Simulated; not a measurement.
# Br4Zr2, PBE0: a self-consistent calculation at fixed positions

Program: an electronic-structure code (development build), plane waves with its own PAW datasets. The cell is a known structure type with other elements put in, at an estimated volume. It was generated, and needn't be a real material.

## Input

Lengths are in Å, energies in eV and positions fractional. Keys for the starting density, mixing and convergence are left out.

```yaml
crystal:
  lattice:
    - [0.0, 0.0, 5.706169]
    - [5.732935, 0.0, 0.0]
    - [2.866467, 5.355646, -2.853085]
  atoms:
    - { symbol: Br, position: [0.11501, 0.09919, 0.23002] }
    - { symbol: Br, position: [0.88499, 0.90081, 0.76998] }
    - { symbol: Br, position: [0.38499, 0.32921, 0.76998] }
    - { symbol: Br, position: [0.61501, 0.67079, 0.23002] }
    - { symbol: Zr, position: [0.25, 0.0, 0.0] }
    - { symbol: Zr, position: [0.75, 0.0, 0.0] }
kpoints:
  mp_grid: { grid: [2, 2, 2], shift: [0, 0, 0] }
magnetization:
  spin_polarized: false
scf:
  occupations: { method: fermi_dirac }
hamiltonian:
  pseudopotentials: { kind: paw }
  xc: pbe0
basis:
  ecutwfc: 420
```

## Result

The hybrid ran on the mesh above. Its free energy and density were then corrected to a 4×4×4 mesh, by adding the change that a PBE run showed between the two meshes.

- Free energy: -19509.0592 eV per cell, -3251.5099 eV per atom (its zero depends on the PAW datasets)
- Valence electrons: 52
- k-points at the start of the run: 5
- Spin: not polarised

Electrons near each atom are the smooth valence density's integral over a sphere (radii in Å: Br 1.40, Zr 1.40). The spheres may overlap, only waves up to 11 Å⁻¹ are summed, and the values aren't ionic charges.

| Atom | Electrons |
|---|---|
| Br 1 | 6.65 |
| Br 2 | 6.65 |
| Br 3 | 6.65 |
| Br 4 | 6.65 |
| Zr 5 | 11.31 |
| Zr 6 | 11.31 |

Long-wave Fourier components of the smooth valence density, as its integral over the cell times exp(-iG·r), in electrons:

| h k l | d, Å | Re | Im |
|---|---|---|---|
| 0 0 1 | 5.356 | 21.4 | 0.00 |
| 0 1 1 | 5.054 | 21.8 | 0.00 |
| 0 1 0 | 5.054 | 21.8 | 0.00 |
| 1 1 1 | 3.227 | -12.6 | 0.00 |
| 1 -1 -2 | 3.227 | -12.6 | 0.00 |
| 1 1 -1 | 3.227 | 12.6 | 0.00 |
| 1 -1 0 | 3.227 | 12.6 | 0.00 |
| 0 1 2 | 3.031 | 11.1 | 0.00 |
| 0 1 -1 | 3.031 | 11.1 | 0.00 |
| 0 2 1 | 2.866 | 2.22 | 0.00 |
| 2 0 -1 | 2.853 | -0.81 | 0.00 |
| 0 0 2 | 2.678 | 1.95 | 0.00 |
| 0 2 2 | 2.527 | 9.01 | 0.00 |
| 0 2 0 | 2.527 | 9.01 | 0.00 |

This state isn't known to be the ground state.
